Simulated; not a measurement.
# Sb2Se4Ni4, HSE06: a self-consistent calculation at fixed positions

Program: an electronic-structure code (development build), plane waves with its own PAW datasets. The cell is a known structure type with other elements put in, then strained and with its atoms displaced. It was generated, and needn't be a real material.

## Input

Lengths are in Å, energies in eV and positions fractional. Keys for the starting density, mixing and convergence are left out.

```yaml
crystal:
  lattice:
    - [3.705542, 0.040353, 0.021844]
    - [-1.817824, 3.138188, 0.051111]
    - [0.0875, 0.286924, 15.324579]
  atoms:
    - { symbol: Sb, position: [0.323398, 0.599868, 0.250737] }
    - { symbol: Sb, position: [0.735422, 0.384791, 0.762745] }
    - { symbol: Se, position: [0.385455, 0.700553, 0.57427] }
    - { symbol: Se, position: [0.714074, 0.366712, 0.084913] }
    - { symbol: Se, position: [0.388307, 0.679428, 0.913627] }
    - { symbol: Se, position: [0.68513, 0.42359, 0.430184] }
    - { symbol: Ni, position: [0.020979, 0.053905, 0.161603] }
    - { symbol: Ni, position: [0.011106, 0.958494, 0.669196] }
    - { symbol: Ni, position: [0.033406, 0.096079, 0.346269] }
    - { symbol: Ni, position: [0.080498, 0.072923, 0.839217] }
kpoints:
  mp_grid: { grid: [3, 3, 1], shift: [0, 0, 0] }
magnetization:
  spin_polarized: false
scf:
  occupations: { method: fermi_dirac, width: 0.0131 }
hamiltonian:
  pseudopotentials: { kind: paw }
  xc: hse06
basis:
  ecutwfc: 420
```

## Result

The hybrid ran on the mesh above. Its free energy and density were then corrected to a 6×6×2 mesh, by adding the change that a PBE run showed between the two meshes.

- Free energy: -58210.7157 eV per cell, -5821.0716 eV per atom (its zero depends on the PAW datasets)
- Valence electrons: 166
- k-points at the start of the run: 5
- Spin: not polarised

Electrons near each atom are the smooth valence density's integral over a sphere (radii in Å: Sb 1.40, Se 1.40, Ni 1.38). The spheres may overlap, only waves up to 11 Å⁻¹ are summed, and the values aren't ionic charges.

| Atom | Electrons |
|---|---|
| Sb 1 | 13.45 |
| Sb 2 | 13.40 |
| Se 3 | 14.84 |
| Se 4 | 14.99 |
| Se 5 | 15.07 |
| Se 6 | 14.91 |
| Ni 7 | 18.12 |
| Ni 8 | 17.88 |
| Ni 9 | 18.07 |
| Ni 10 | 18.31 |

Long-wave Fourier components of the smooth valence density, as its integral over the cell times exp(-iG·r), in electrons:

| h k l | d, Å | Re | Im |
|---|---|---|---|
| 0 0 1 | 15.315 | -0.10 | 1.34 |
| 0 0 2 | 7.658 | -24.5 | 3.43 |
| 0 0 3 | 5.105 | -10.0 | -3.87 |
| 0 0 4 | 3.829 | -35.4 | 0.28 |
| 1 0 0 | 3.226 | 25.1 | -5.07 |
| 1 0 1 | 3.175 | 3.42 | -3.45 |
| 1 -1 0 | 3.165 | 32.4 | 5.52 |
| 0 1 0 | 3.156 | 10.9 | -8.65 |
| 1 0 -1 | 3.138 | -0.94 | 1.07 |
| 0 1 1 | 3.115 | -11.9 | -0.47 |
| 1 -1 -1 | 3.106 | -11.0 | 4.55 |
| 1 -1 1 | 3.094 | 5.43 | -0.57 |
| 0 1 -1 | 3.068 | 14.8 | -12.9 |
| 0 0 5 | 3.063 | -2.38 | 0.15 |

This state isn't known to be the ground state.
